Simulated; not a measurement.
# CaF6Ti, PBE0: a self-consistent calculation at fixed positions

Program: an electronic-structure code (development build), plane waves with its own PAW datasets. The cell is a known structure type with other elements put in, then strained and with its atoms displaced. It was generated, and needn't be a real material.

## Input

Lengths are in Å, energies in eV and positions fractional. Keys for the starting density, mixing and convergence are left out.

```yaml
crystal:
  lattice:
    - [2.963955, 1.769633, 4.993659]
    - [-2.849906, 1.795445, 4.914693]
    - [-2.884577, -5.107575, -0.119792]
  atoms:
    - { symbol: Ca, position: [0.98698, 0.511047, 0.500532] }
    - { symbol: F, position: [0.450986, 0.716957, 0.242172] }
    - { symbol: F, position: [0.949019, 0.254877, 0.670981] }
    - { symbol: F, position: [0.954135, 0.22731, 0.207116] }
    - { symbol: F, position: [0.541818, 0.224848, 0.790426] }
    - { symbol: F, position: [0.028027, 0.757603, 0.745124] }
    - { symbol: F, position: [0.065484, 0.769273, 0.316162] }
    - { symbol: Ti, position: [0.942326, 0.000569, 0.95196] }
kpoints:
  mp_grid: { grid: [3, 2, 2], shift: [0, 0, 0] }
magnetization:
  spin_polarized: false
scf:
  occupations: { method: fermi_dirac, width: 0.0138 }
hamiltonian:
  pseudopotentials: { kind: paw }
  xc: pbe0
basis:
  ecutwfc: 420
```

## Result

The hybrid ran on the mesh above. Its free energy and density were then corrected to a 4×4×4 mesh, by adding the change that a PBE run showed between the two meshes.

- Free energy: -9176.4701 eV per cell, -1147.0588 eV per atom (its zero depends on the PAW datasets)
- Valence electrons: 64
- k-points at the start of the run: 8
- Spin: not polarised

Electrons near each atom are the smooth valence density's integral over a sphere (radii in Å: Ca 1.40, F 0.96, Ti 1.40). The spheres may overlap, only waves up to 11 Å⁻¹ are summed, and the values aren't ionic charges.

| Atom | Electrons |
|---|---|
| Ca 1 | 8.73 |
| F 2 | 6.71 |
| F 3 | 6.73 |
| F 4 | 6.72 |
| F 5 | 6.81 |
| F 6 | 6.79 |
| F 7 | 6.70 |
| Ti 8 | 11.57 |

Long-wave Fourier components of the smooth valence density, as its integral over the cell times exp(-iG·r), in electrons:

| h k l | d, Å | Re | Im |
|---|---|---|---|
| 1 1 0 | 4.924 | 14.4 | 3.45 |
| 1 0 -1 | 4.822 | 0.65 | 0.24 |
| 0 0 1 | 4.790 | -1.14 | 2.25 |
| 0 1 0 | 4.788 | 3.06 | 0.52 |
| 1 1 -1 | 4.270 | 27.2 | 5.88 |
| 1 0 0 | 4.199 | 26.8 | 3.40 |
| 0 1 1 | 4.087 | 26.1 | 0.13 |
| 2 1 -1 | 3.034 | 2.27 | 2.43 |
| 1 2 0 | 2.975 | 2.02 | 6.47 |
| 0 1 -1 | 2.955 | 2.55 | -5.47 |
| 1 1 1 | 2.952 | -1.15 | 0.17 |
| 1 0 -2 | 2.931 | 2.85 | 5.15 |
| 1 -1 -1 | 2.906 | 1.44 | 3.38 |
| 2 2 -1 | 2.594 | 6.39 | 5.98 |

This state isn't known to be the ground state.
